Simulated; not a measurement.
# K4N4C4Se4, a composed functional: a self-consistent calculation at fixed positions

Program: an electronic-structure code (development build), plane waves with its own PAW datasets. The cell is a known structure type with other elements put in, at an estimated volume. It was generated, and needn't be a real material.

## Input

Lengths are in Å, energies in eV and positions fractional. Keys for the starting density, mixing and convergence are left out.

```yaml
crystal:
  lattice:
    - [6.788237, 0.0, 0.0]
    - [0.0, 7.725951, 0.0]
    - [0.0, 0.0, 6.762755]
  atoms:
    - { symbol: K, position: [0.212, 0.0, 0.75] }
    - { symbol: K, position: [0.788, 0.5, 0.25] }
    - { symbol: K, position: [0.788, 0.0, 0.25] }
    - { symbol: K, position: [0.212, 0.5, 0.75] }
    - { symbol: "N", position: [0.08, 0.25, 0.4] }
    - { symbol: "N", position: [0.92, 0.25, 0.9] }
    - { symbol: "N", position: [0.08, 0.75, 0.1] }
    - { symbol: "N", position: [0.92, 0.75, 0.6] }
    - { symbol: C, position: [0.205, 0.25, 0.28] }
    - { symbol: C, position: [0.795, 0.25, 0.78] }
    - { symbol: C, position: [0.205, 0.75, 0.22] }
    - { symbol: C, position: [0.795, 0.75, 0.72] }
    - { symbol: Se, position: [0.385, 0.25, 0.095] }
    - { symbol: Se, position: [0.615, 0.25, 0.595] }
    - { symbol: Se, position: [0.385, 0.75, 0.405] }
    - { symbol: Se, position: [0.615, 0.75, 0.905] }
kpoints:
  mp_grid: { grid: [3, 3, 3], shift: [0.0, 0.0, 0.5] }
magnetization:
  spin_polarized: false
scf:
  occupations: { method: fermi_dirac, width: 0.0351 }
  lower_state_search: "off"
hamiltonian:
  pseudopotentials: { kind: paw }
  xc: { exchange: { b88: 0.61, rpbe: 0.39 }, correlation: pbe }
basis:
  ecutwfc: 420
```

## Result

- Free energy: -30634.6388 eV per cell, -1914.6649 eV per atom (its zero depends on the PAW datasets)
- Energy extrapolated to zero smearing: -30634.6388 eV per cell
- Valence electrons: 136
- k-points at the start of the run: 8
- Spin: not polarised

Electrons near each atom are the smooth valence density's integral over a sphere (radii in Å: K 1.40, N 1.02, C 1.06, Se 1.40). The spheres may overlap, only waves up to 11 Å⁻¹ are summed, and the values aren't ionic charges.

| Atom | Electrons |
|---|---|
| K 1 | 7.82 |
| K 2 | 7.82 |
| K 3 | 7.82 |
| K 4 | 7.82 |
| N 5 | 5.31 |
| N 6 | 5.31 |
| N 7 | 5.31 |
| N 8 | 5.31 |
| C 9 | 4.80 |
| C 10 | 4.80 |
| C 11 | 4.80 |
| C 12 | 4.80 |
| Se 13 | 15.39 |
| Se 14 | 15.39 |
| Se 15 | 15.39 |
| Se 16 | 15.39 |

Long-wave Fourier components of the smooth valence density, as its integral over the cell times exp(-iG·r), in electrons:

| h k l | d, Å | Re | Im |
|---|---|---|---|
| 1 0 0 | 6.788 | -16.5 | 0.00 |
| 1 0 1 | 4.791 | -10.3 | 0.00 |
| 1 0 -1 | 4.791 | 10.3 | 0.00 |
| 1 1 1 | 4.072 | -19.8 | 0.00 |
| 1 1 -1 | 4.072 | -19.8 | 0.00 |
| 1 -1 1 | 4.072 | 19.8 | 0.00 |
| 1 -1 -1 | 4.072 | 19.8 | 0.00 |
| 0 2 0 | 3.863 | -52.6 | 0.00 |
| 2 0 0 | 3.394 | -14.2 | 0.00 |
| 0 0 2 | 3.381 | -9.53 | 0.00 |
| 1 2 0 | 3.357 | 24.1 | 0.00 |
| 1 -2 0 | 3.357 | 24.1 | 0.00 |
| 0 1 2 | 3.098 | -24.7 | 0.00 |
| 0 1 -2 | 3.098 | 24.7 | 0.00 |

This state isn't known to be the ground state.
